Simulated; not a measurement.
# BiIn, r2SCAN: a self-consistent calculation at fixed positions

Program: an electronic-structure code (development build), plane waves with its own PAW datasets. The cell is a known structure type with other elements put in, at an estimated volume. It was generated, and needn't be a real material.

## Input

Lengths are in Å, energies in eV and positions fractional. Keys for the starting density, mixing and convergence are left out.

```yaml
crystal:
  lattice:
    - [2.096436, 3.631128, 0.0]
    - [-2.096436, 3.631128, 0.0]
    - [0.0, -2.420752, 3.762523]
  atoms:
    - { symbol: Bi, position: [0.0, 0.0, 0.0] }
    - { symbol: In, position: [0.5, 0.5, 0.5] }
kpoints:
  mp_grid: { grid: [5, 5, 5], shift: [0.0, 0.0, 0.5] }
magnetization:
  spin_polarized: false
scf:
  occupations: { method: fermi_dirac }
  lower_state_search: "off"
hamiltonian:
  pseudopotentials: { kind: paw }
  xc: r2scan
basis:
  ecutwfc: 500
```

## Result

- Free energy: -18022.7963 eV per cell, -9011.3981 eV per atom (its zero depends on the PAW datasets)
- Energy extrapolated to zero smearing: -18022.7851 eV per cell
- Valence electrons: 28
- k-points at the start of the run: 19
- Spin: not polarised

Electrons near each atom are the smooth valence density's integral over a sphere (radii in Å: Bi 1.40, In 1.40). The spheres may overlap, only waves up to 11 Å⁻¹ are summed, and the values aren't ionic charges.

| Atom | Electrons |
|---|---|
| Bi 1 | 12.91 |
| In 2 | 11.42 |

Long-wave Fourier components of the smooth valence density, as its integral over the cell times exp(-iG·r), in electrons:

| h k l | d, Å | Re | Im |
|---|---|---|---|
| 0 0 1 | 3.763 | 0.79 | 0.00 |
| 0 1 0 | 3.457 | 0.65 | 0.00 |
| 1 0 0 | 3.457 | 0.65 | 0.00 |
| 1 1 -1 | 3.457 | 0.65 | 0.00 |
| 0 1 -1 | 3.054 | 15.7 | 0.00 |
| 1 0 -1 | 3.054 | 15.7 | 0.00 |
| 1 1 0 | 3.054 | 15.7 | 0.00 |
| 0 1 1 | 2.228 | 10.7 | 0.00 |
| 1 0 1 | 2.228 | 10.7 | 0.00 |
| 1 1 -2 | 2.228 | 10.7 | 0.00 |
| 1 2 -1 | 2.096 | 9.83 | 0.00 |
| 1 -1 0 | 2.096 | 9.83 | 0.00 |
| 2 1 -1 | 2.096 | 9.83 | 0.00 |
| 0 1 -2 | 1.917 | -0.47 | 0.00 |

This state isn't known to be the ground state.
